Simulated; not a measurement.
# NbRb2Cl6, r2SCAN: a self-consistent calculation at fixed positions

Program: an electronic-structure code (development build), plane waves with its own PAW datasets. The cell is a known structure type with other elements put in, at an estimated volume. It was generated, and needn't be a real material.

## Input

Lengths are in Å, energies in eV and positions fractional. Keys for the starting density, mixing and convergence are left out.

```yaml
crystal:
  lattice:
    - [0.0, 4.9335206, 4.9335206]
    - [4.9335206, 0.0, 4.9335206]
    - [4.9335206, 4.9335206, 0.0]
  atoms:
    - { symbol: Nb, position: [0.0, 0.0, 0.0] }
    - { symbol: Rb, position: [0.25, 0.25, 0.25] }
    - { symbol: Rb, position: [0.75, 0.75, 0.75] }
    - { symbol: Cl, position: [0.237, 0.763, 0.763] }
    - { symbol: Cl, position: [0.763, 0.237, 0.763] }
    - { symbol: Cl, position: [0.763, 0.237, 0.237] }
    - { symbol: Cl, position: [0.237, 0.763, 0.237] }
    - { symbol: Cl, position: [0.763, 0.763, 0.237] }
    - { symbol: Cl, position: [0.237, 0.237, 0.763] }
kpoints:
  mp_grid: { grid: [3, 3, 3], shift: [0.0, 0.0, 0.0] }
magnetization:
  spin_polarized: false
scf:
  occupations: { method: fermi_dirac }
  lower_state_search: "off"
hamiltonian:
  pseudopotentials: { kind: paw }
  xc: r2scan
basis:
  ecutwfc: 500
```

## Result

- Free energy: -17637.7129 eV per cell, -1959.7459 eV per atom (its zero depends on the PAW datasets)
- Energy extrapolated to zero smearing: -17637.6106 eV per cell
- Valence electrons: 73
- k-points at the start of the run: 4
- Spin: not polarised

Electrons near each atom are the smooth valence density's integral over a sphere (radii in Å: Nb 1.40, Rb 1.40, Cl 1.28). The spheres may overlap, only waves up to 11 Å⁻¹ are summed, and the values aren't ionic charges.

| Atom | Electrons |
|---|---|
| Nb 1 | 11.56 |
| Rb 2 | 7.45 |
| Rb 3 | 7.45 |
| Cl 4 | 6.31 |
| Cl 5 | 6.31 |
| Cl 6 | 6.31 |
| Cl 7 | 6.31 |
| Cl 8 | 6.31 |
| Cl 9 | 6.31 |

Long-wave Fourier components of the smooth valence density, as its integral over the cell times exp(-iG·r), in electrons:

| h k l | d, Å | Re | Im |
|---|---|---|---|
| 0 0 1 | 5.697 | 13.2 | 0.00 |
| 0 1 0 | 5.697 | 13.2 | 0.00 |
| 1 0 0 | 5.697 | 13.2 | 0.00 |
| 1 1 1 | 5.697 | 13.2 | 0.00 |
| 0 1 1 | 4.934 | 8.01 | 0.00 |
| 1 0 1 | 4.934 | 8.01 | 0.00 |
| 1 1 0 | 4.934 | 8.01 | 0.00 |
| 0 1 -1 | 3.489 | 9.30 | 0.00 |
| 1 0 -1 | 3.489 | 9.30 | 0.00 |
| 1 1 2 | 3.489 | 9.30 | 0.00 |
| 1 2 1 | 3.489 | 9.30 | 0.00 |
| 1 -1 0 | 3.489 | 9.30 | 0.00 |
| 2 1 1 | 3.489 | 9.30 | 0.00 |
| 0 1 2 | 2.975 | 6.02 | 0.00 |

This state isn't known to be the ground state.
